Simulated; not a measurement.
# Li3LaBi2, PBE: a self-consistent calculation at fixed positions

Program: an electronic-structure code (development build), plane waves with its own PAW datasets. The cell is strained, with displaced atoms. It was generated, and needn't be a real material.

## Input

Lengths are in Å, energies in eV and positions fractional. Keys for the starting density, mixing and convergence are left out.

```yaml
crystal:
  lattice:
    - [4.615253, -0.027144, -0.019614]
    - [-2.331134, 4.04601, 0.014003]
    - [-0.031472, 0.007775, 7.53807]
  atoms:
    - { symbol: Li, position: [0.329817, 0.737658, 0.645276] }
    - { symbol: Li, position: [0.64272, 0.291681, 0.376865] }
    - { symbol: Li, position: [0.957584, 0.979886, 0.479904] }
    - { symbol: La, position: [0.021106, 0.009034, 0.962735] }
    - { symbol: Bi, position: [0.334427, 0.682651, 0.277259] }
    - { symbol: Bi, position: [0.66395, 0.3501, 0.718675] }
kpoints:
  mp_grid: { grid: [5, 5, 3], shift: [0.0, 0.5, 0.0] }
magnetization:
  spin_polarized: false
scf:
  occupations: { method: fermi_dirac }
  lower_state_search: "off"
hamiltonian:
  pseudopotentials: { kind: paw }
  xc: pbe
basis:
  ecutwfc: 420
```

## Result

- Free energy: -31661.0587 eV per cell, -5276.8431 eV per atom (its zero depends on the PAW datasets)
- Energy extrapolated to zero smearing: -31661.0479 eV per cell
- Valence electrons: 50
- k-points at the start of the run: 38
- Spin: not polarised

Electrons near each atom are the smooth valence density's integral over a sphere (radii in Å: Li 1.40, La 1.40, Bi 1.40). The spheres may overlap, only waves up to 11 Å⁻¹ are summed, and the values aren't ionic charges.

| Atom | Electrons |
|---|---|
| Li 1 | 2.94 |
| Li 2 | 2.93 |
| Li 3 | 2.62 |
| La 4 | 8.15 |
| Bi 5 | 13.01 |
| Bi 6 | 13.11 |

Long-wave Fourier components of the smooth valence density, as its integral over the cell times exp(-iG·r), in electrons:

| h k l | d, Å | Re | Im |
|---|---|---|---|
| 0 0 1 | 7.538 | -2.31 | 1.90 |
| 0 1 0 | 4.032 | -3.01 | 1.08 |
| 1 -1 0 | 4.026 | -5.13 | -1.81 |
| 1 0 0 | 3.985 | -5.02 | -0.48 |
| 0 0 2 | 3.769 | -12.0 | 2.63 |
| 1 -1 -1 | 3.563 | -7.59 | -1.99 |
| 0 1 1 | 3.558 | 18.1 | -0.81 |
| 0 1 -1 | 3.553 | -7.80 | 0.09 |
| 1 -1 1 | 3.539 | 20.5 | 2.37 |
| 1 0 -1 | 3.532 | 19.2 | -2.38 |
| 1 0 1 | 3.514 | -6.78 | -0.45 |
| 1 -1 -2 | 2.763 | 13.6 | -1.74 |
| 0 1 2 | 2.756 | 10.4 | 1.09 |
| 0 1 -2 | 2.751 | 12.2 | -3.49 |

This state isn't known to be the ground state.
